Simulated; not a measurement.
# Ta2O5, ωPBEh: a self-consistent calculation at fixed positions

Program: an electronic-structure code (development build), plane waves with its own PAW datasets. The cell is strained, with displaced atoms. It was generated, and needn't be a real material.

## Input

Lengths are in Å, energies in eV and positions fractional. Keys for the starting density, mixing and convergence are left out.

```yaml
crystal:
  lattice:
    - [2.617037, 2.34996645, 0.00322552]
    - [2.64449959, -2.38050369, -0.00628656]
    - [1.84419114, -0.02194042, -5.61004685]
  atoms:
    - { symbol: Ta, position: [0.23749976, 0.20457688, 0.73266665] }
    - { symbol: Ta, position: [0.7851452, 0.78387401, 0.27323579] }
    - { symbol: O, position: [0.35120638, 0.0015864, 0.07123349] }
    - { symbol: O, position: [0.98633157, 0.67023814, 0.92703358] }
    - { symbol: O, position: [0.78326119, 0.40824694, 0.67975816] }
    - { symbol: O, position: [0.60452536, 0.2245523, 0.32292249] }
    - { symbol: O, position: [0.1936885, 0.80189112, 0.49828657] }
kpoints:
  mp_grid: { grid: [4, 4, 2], shift: [0, 0, 0] }
magnetization:
  spin_polarized: false
scf:
  occupations: { method: fermi_dirac }
hamiltonian:
  pseudopotentials: { kind: paw }
  xc: wpbeh
basis:
  ecutwfc: 420
```

## Result

The hybrid ran on the mesh above. Its free energy and density were then corrected to a 5×5×3 mesh, by adding the change that a PBE run showed between the two meshes.

- Free energy: -22684.9950 eV per cell, -3240.7136 eV per atom (its zero depends on the PAW datasets)
- Valence electrons: 56
- k-points at the start of the run: 20
- Spin: not polarised

Electrons near each atom are the smooth valence density's integral over a sphere (radii in Å: Ta 1.40, O 0.95). The spheres may overlap, only waves up to 11 Å⁻¹ are summed, and the values aren't ionic charges.

| Atom | Electrons |
|---|---|
| Ta 1 | 11.72 |
| Ta 2 | 11.93 |
| O 3 | 5.81 |
| O 4 | 5.77 |
| O 5 | 6.00 |
| O 6 | 6.05 |
| O 7 | 5.84 |

Long-wave Fourier components of the smooth valence density, as its integral over the cell times exp(-iG·r), in electrons:

| h k l | d, Å | Re | Im |
|---|---|---|---|
| 0 0 1 | 5.609 | -2.84 | 0.08 |
| 0 1 0 | 3.452 | 4.41 | 1.56 |
| 1 0 0 | 3.419 | 2.96 | -0.51 |
| 0 1 1 | 3.278 | 11.3 | -4.78 |
| 1 0 1 | 3.239 | 10.9 | 4.47 |
| 0 0 2 | 2.804 | -7.02 | 0.68 |
| 0 1 -1 | 2.689 | -6.04 | 8.13 |
| 1 0 -1 | 2.679 | -6.95 | -7.87 |
| 1 1 1 | 2.605 | -0.83 | -0.61 |
| 1 1 0 | 2.499 | -6.47 | 0.36 |
| 0 1 2 | 2.456 | -2.10 | 8.17 |
| 1 0 2 | 2.435 | -1.94 | -7.19 |
| 1 -1 0 | 2.365 | -2.81 | -15.1 |
| 1 1 2 | 2.247 | -3.66 | 0.37 |

This state isn't known to be the ground state.
